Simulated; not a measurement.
# O4Ca2Ni2Cl2, PBE +U: a self-consistent calculation at fixed positions

Program: an electronic-structure code (development build), plane waves with its own PAW datasets. The cell is a known structure type with other elements put in, at an estimated volume. It was generated, and needn't be a real material.

## Input

Lengths are in Å, energies in eV and positions fractional. Keys for the starting density, mixing and convergence are left out.

```yaml
crystal:
  lattice:
    - [0.0, 3.80507148, 0.0]
    - [4.96955435, -1.90253574, 0.0]
    - [2.02600149, 0.0, -8.41948542]
  atoms:
    - { symbol: O, position: [0.6815, 0.363, 0.9461] }
    - { symbol: O, position: [0.3185, 0.637, 0.0539] }
    - { symbol: Ca, position: [0.6079, 0.2158, 0.7065] }
    - { symbol: Ca, position: [0.3921, 0.7842, 0.2935] }
    - { symbol: Ni, position: [0.1372, 0.2744, 0.9999] }
    - { symbol: Ni, position: [0.8628, 0.7256, 0.0001] }
    - { symbol: Cl, position: [0.3354, 0.6708, 0.6245] }
    - { symbol: Cl, position: [0.6646, 0.3292, 0.3755] }
    - { symbol: O, position: [0.0253, 0.0506, 0.8367] }
    - { symbol: O, position: [0.9747, 0.9494, 0.1633] }
kpoints:
  mp_grid: { grid: [5, 4, 2], shift: [0.0, 0.5, 0.0] }
magnetization:
  spin_polarized: true
scf:
  occupations: { method: gaussian, width: 0.05 }
hamiltonian:
  pseudopotentials: { kind: paw }
  xc: pbe
  hubbard:
    projectors: all-electron-ortho-atomic
    sites:
      - { species: Ni, l: d, u_eff: 6.12 }
      - { species: Cl, l: p, u_eff: 0.0 }
    v: [{ species: [Ni, Cl], l: [d, p], v: 0.45, r_cut: 4.061 }]
total_charge: -1
basis:
  ecutwfc: 420
```

## Result

- Free energy: -19737.6829 eV per cell, -1973.7683 eV per atom (its zero depends on the PAW datasets)
- Energy extrapolated to zero smearing: -19737.6810 eV per cell
- Valence electrons: 95
- k-points at the start of the run: 20
- Spin: collinear
- Total spin moment of the cell: about -3.0 μB

Electrons near each atom are the smooth valence density's integral over a sphere (radii in Å: O 0.95, Ca 1.40, Ni 1.38, Cl 1.28). The spheres may overlap, only waves up to 11 Å⁻¹ are summed, and the values aren't ionic charges. The spin moments are the program's own, from other spheres that don't overlap.

| Atom | Electrons | Spin moment, μB |
|---|---|---|
| O 1 | 5.68 | 0.11 |
| O 2 | 5.68 | 0.11 |
| Ca 3 | 8.64 | -0.01 |
| Ca 4 | 8.64 | -0.01 |
| Ni 5 | 18.12 | -1.46 |
| Ni 6 | 18.12 | -1.46 |
| Cl 7 | 6.30 | 0.00 |
| Cl 8 | 6.30 | 0.00 |
| O 9 | 5.73 | 0.00 |
| O 10 | 5.73 | 0.00 |

Long-wave Fourier components of the smooth valence density, as its integral over the cell times exp(-iG·r), in electrons:

| h k l | d, Å | Re | Im |
|---|---|---|---|
| 0 0 1 | 8.419 | 37.6 | 0.00 |
| 0 1 0 | 4.832 | -3.40 | 0.00 |
| 0 1 1 | 4.691 | 9.90 | 0.00 |
| 0 0 2 | 4.210 | 21.6 | 0.00 |
| 0 1 -1 | 3.822 | -15.5 | 0.00 |
| 0 1 2 | 3.621 | -7.56 | 0.00 |
| 1 0 0 | 3.541 | 10.1 | 0.00 |
| 1 -1 0 | 3.541 | 10.1 | 0.00 |
| 1 0 1 | 3.369 | 21.0 | 0.00 |
| 1 -1 -1 | 3.369 | 21.0 | 0.00 |
| 1 0 -1 | 3.168 | 28.4 | 0.00 |
| 1 -1 1 | 3.168 | 28.4 | 0.00 |
| 0 1 -2 | 2.860 | -21.4 | 0.00 |
| 1 0 2 | 2.832 | 11.3 | 0.00 |

This state isn't known to be the ground state.
